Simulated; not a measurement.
# La2Se8Sc3, r2SCAN: a self-consistent calculation at fixed positions

Program: an electronic-structure code (development build), plane waves with its own PAW datasets. The cell is a crystal's, with a point defect. It was generated, and needn't be a real material.

## Input

Lengths are in Å, energies in eV and positions fractional. Keys for the starting density, mixing and convergence are left out.

```yaml
crystal:
  lattice:
    - [0.00977, 5.877467, 5.847211]
    - [5.847501, 0.022793, 5.834188]
    - [5.870227, 5.887169, 6.7e-05]
  atoms:
    - { symbol: La, position: [0.004605, 0.999205, 0.00237] }
    - { symbol: La, position: [0.248315, 0.264203, 0.252765] }
    - { symbol: Se, position: [0.376834, 0.395556, 0.379118] }
    - { symbol: Se, position: [0.385394, 0.873264, 0.863648] }
    - { symbol: Se, position: [0.363615, 0.40091, 0.860612] }
    - { symbol: Se, position: [0.86296, 0.400729, 0.865077] }
    - { symbol: Se, position: [0.844188, 0.371223, 0.395852] }
    - { symbol: Se, position: [0.875252, 0.873531, 0.850897] }
    - { symbol: Se, position: [0.377538, 0.856881, 0.380046] }
    - { symbol: Se, position: [0.871493, 0.863472, 0.397399] }
    - { symbol: Sc, position: [0.617729, 0.61102, 0.637016] }
    - { symbol: Sc, position: [0.620153, 0.620607, 0.138305] }
    - { symbol: Sc, position: [0.630509, 0.137915, 0.618072] }
kpoints:
  mp_grid: { grid: [3, 3, 3], shift: [0.5, 0.5, 0.5] }
magnetization:
  spin_polarized: false
scf:
  occupations: { method: fermi_dirac }
  lower_state_search: "off"
hamiltonian:
  pseudopotentials: { kind: paw }
  xc: r2scan
basis:
  ecutwfc: 500
```

## Result

- Free energy: -62796.6608 eV per cell, -4830.5124 eV per atom (its zero depends on the PAW datasets)
- Energy extrapolated to zero smearing: -62796.5829 eV per cell
- Valence electrons: 183
- k-points at the start of the run: 14
- Spin: not polarised

Electrons near each atom are the smooth valence density's integral over a sphere (radii in Å: La 1.40, Se 1.40, Sc 1.40). The spheres may overlap, only waves up to 11 Å⁻¹ are summed, and the values aren't ionic charges.

| Atom | Electrons |
|---|---|
| La 1 | 8.41 |
| La 2 | 8.38 |
| Se 3 | 15.15 |
| Se 4 | 15.21 |
| Se 5 | 15.12 |
| Se 6 | 15.09 |
| Se 7 | 15.24 |
| Se 8 | 15.05 |
| Se 9 | 15.06 |
| Se 10 | 15.07 |
| Sc 11 | 9.25 |
| Sc 12 | 9.21 |
| Sc 13 | 9.24 |

Long-wave Fourier components of the smooth valence density, as its integral over the cell times exp(-iG·r), in electrons:

| h k l | d, Å | Re | Im |
|---|---|---|---|
| 1 1 1 | 6.773 | -3.75 | -3.00 |
| 0 0 1 | 6.773 | -5.89 | 5.00 |
| 1 0 0 | 6.758 | -15.0 | 13.9 |
| 0 1 0 | 6.738 | -6.46 | 3.79 |
| 1 0 1 | 5.871 | -1.03 | -9.11 |
| 0 1 1 | 5.854 | -0.98 | 9.22 |
| 1 1 0 | 5.841 | 7.19 | -8.12 |
| 1 1 2 | 4.157 | 5.62 | 1.04 |
| 2 1 1 | 4.145 | 20.6 | -3.34 |
| 1 0 -1 | 4.139 | 20.6 | -6.17 |
| 0 1 -1 | 4.136 | 5.32 | 0.60 |
| 1 -1 0 | 4.134 | 20.0 | 0.91 |
| 1 2 1 | 4.130 | 5.51 | 0.45 |
| 2 1 2 | 3.545 | 9.49 | -10.1 |

This state isn't known to be the ground state.
